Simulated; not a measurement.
# Ba2Co2S3, r2SCAN: a self-consistent calculation at fixed positions

Program: an electronic-structure code (development build), plane waves with its own PAW datasets. The cell is a crystal's, with a point defect. It was generated, and needn't be a real material.

## Input

Lengths are in Å, energies in eV and positions fractional. Keys for the starting density, mixing and convergence are left out.

```yaml
crystal:
  lattice:
    - [4.706043, -0.020931, 0.041715]
    - [-0.040906, 9.13529, -0.011134]
    - [0.006389, -0.005536, 4.648476]
  atoms:
    - { symbol: Ba, position: [0.770907, 0.185308, 0.760604] }
    - { symbol: Ba, position: [0.295543, 0.788174, 0.261281] }
    - { symbol: Co, position: [0.821368, 0.586228, 0.790024] }
    - { symbol: Co, position: [0.256603, 0.40533, 0.266314] }
    - { symbol: S, position: [0.763557, 0.859977, 0.761954] }
    - { symbol: S, position: [0.2346, 0.165096, 0.231347] }
    - { symbol: S, position: [0.753624, 0.513233, 0.314247] }
kpoints:
  mp_grid: { grid: [4, 2, 4], shift: [0.5, 0.0, 0.0] }
magnetization:
  spin_polarized: false
scf:
  occupations: { method: fermi_dirac }
  lower_state_search: "off"
hamiltonian:
  pseudopotentials: { kind: paw }
  xc: r2scan
basis:
  ecutwfc: 500
```

## Result

- Free energy: -24914.9574 eV per cell, -3559.2796 eV per atom (its zero depends on the PAW datasets)
- Energy extrapolated to zero smearing: -24914.7598 eV per cell
- Valence electrons: 72
- k-points at the start of the run: 16
- Spin: not polarised

Electrons near each atom are the smooth valence density's integral over a sphere (radii in Å: Ba 1.40, Co 1.39, S 1.32). The spheres may overlap, only waves up to 11 Å⁻¹ are summed, and the values aren't ionic charges.

| Atom | Electrons |
|---|---|
| Ba 1 | 7.33 |
| Ba 2 | 7.30 |
| Co 3 | 16.19 |
| Co 4 | 16.28 |
| S 5 | 5.29 |
| S 6 | 5.37 |
| S 7 | 5.29 |

Long-wave Fourier components of the smooth valence density, as its integral over the cell times exp(-iG·r), in electrons:

| h k l | d, Å | Re | Im |
|---|---|---|---|
| 0 1 0 | 9.135 | -21.2 | -0.32 |
| 1 0 0 | 4.706 | 5.82 | 3.08 |
| 0 0 1 | 4.648 | 1.32 | -4.24 |
| 0 2 0 | 4.567 | 4.34 | -1.12 |
| 1 -1 0 | 4.199 | 7.18 | -2.98 |
| 1 1 0 | 4.168 | -16.3 | -0.31 |
| 0 1 -1 | 4.147 | 11.5 | -3.19 |
| 0 1 1 | 4.139 | -11.1 | 6.49 |
| 1 0 1 | 3.324 | -34.2 | 11.1 |
| 1 -2 0 | 3.292 | -19.1 | 11.7 |
| 1 0 -1 | 3.290 | 37.2 | -4.11 |
| 1 2 0 | 3.263 | 24.9 | -1.31 |
| 0 2 -1 | 3.262 | -22.1 | -4.49 |
| 0 2 1 | 3.254 | 21.6 | -4.18 |

This state isn't known to be the ground state.
